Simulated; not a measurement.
# Tb2As4Pd2, PBE: a self-consistent calculation at fixed positions

Program: an electronic-structure code (development build), plane waves with its own PAW datasets. The cell is a known structure type with other elements put in, then strained and with its atoms displaced. It was generated, and needn't be a real material.

## Input

Lengths are in Å, energies in eV and positions fractional. Keys for the starting density, mixing and convergence are left out.

```yaml
crystal:
  lattice:
    - [3.7342, 0.016072, 0.089807]
    - [0.016072, 3.955941, -0.046096]
    - [0.227935, -0.116995, 9.813523]
  atoms:
    - { symbol: Tb, position: [0.205367, 0.264082, 0.252944] }
    - { symbol: Tb, position: [0.768171, 0.788794, 0.75186] }
    - { symbol: As, position: [0.69273, 0.254659, 0.994503] }
    - { symbol: As, position: [0.311464, 0.728355, 0.996687] }
    - { symbol: As, position: [0.770925, 0.751343, 0.343542] }
    - { symbol: As, position: [0.202275, 0.272791, 0.660029] }
    - { symbol: Pd, position: [0.798301, 0.300191, 0.497725] }
    - { symbol: Pd, position: [0.249951, 0.706475, 0.514379] }
kpoints:
  mp_grid: { grid: [5, 5, 2], shift: [0.0, 0.5, 0.0] }
magnetization:
  spin_polarized: false
scf:
  occupations: { method: fermi_dirac }
  lower_state_search: "off"
hamiltonian:
  pseudopotentials: { kind: paw }
  xc: pbe
basis:
  ecutwfc: 420
```

## Result

- Free energy: -53251.5469 eV per cell, -6656.4434 eV per atom (its zero depends on the PAW datasets)
- Energy extrapolated to zero smearing: -53250.7968 eV per cell
- Valence electrons: 134
- k-points at the start of the run: 26
- Spin: not polarised

Electrons near each atom are the smooth valence density's integral over a sphere (radii in Å: Tb 1.40, As 1.40, Pd 1.40). The spheres may overlap, only waves up to 11 Å⁻¹ are summed, and the values aren't ionic charges.

| Atom | Electrons |
|---|---|
| Tb 1 | 17.05 |
| Tb 2 | 17.08 |
| As 3 | 14.17 |
| As 4 | 14.17 |
| As 5 | 14.54 |
| As 6 | 14.76 |
| Pd 7 | 17.96 |
| Pd 8 | 17.92 |

Long-wave Fourier components of the smooth valence density, as its integral over the cell times exp(-iG·r), in electrons:

| h k l | d, Å | Re | Im |
|---|---|---|---|
| 0 0 1 | 9.803 | -21.4 | 2.28 |
| 0 0 2 | 4.902 | 14.2 | 0.28 |
| 0 1 0 | 3.955 | -9.43 | -0.15 |
| 1 0 0 | 3.731 | 5.99 | 0.36 |
| 0 1 -1 | 3.699 | 15.4 | -2.77 |
| 0 1 1 | 3.638 | -1.77 | 2.58 |
| 1 0 1 | 3.543 | -20.8 | -0.24 |
| 1 0 -1 | 3.433 | -8.39 | 1.44 |
| 0 0 3 | 3.268 | 18.0 | 3.83 |
| 0 1 -2 | 3.115 | 5.95 | -1.27 |
| 0 1 2 | 3.043 | -25.3 | 2.35 |
| 1 0 2 | 3.039 | -30.8 | -2.04 |
| 1 0 -2 | 2.903 | 9.94 | 1.19 |
| 1 1 0 | 2.727 | -2.15 | -1.04 |

This state isn't known to be the ground state.
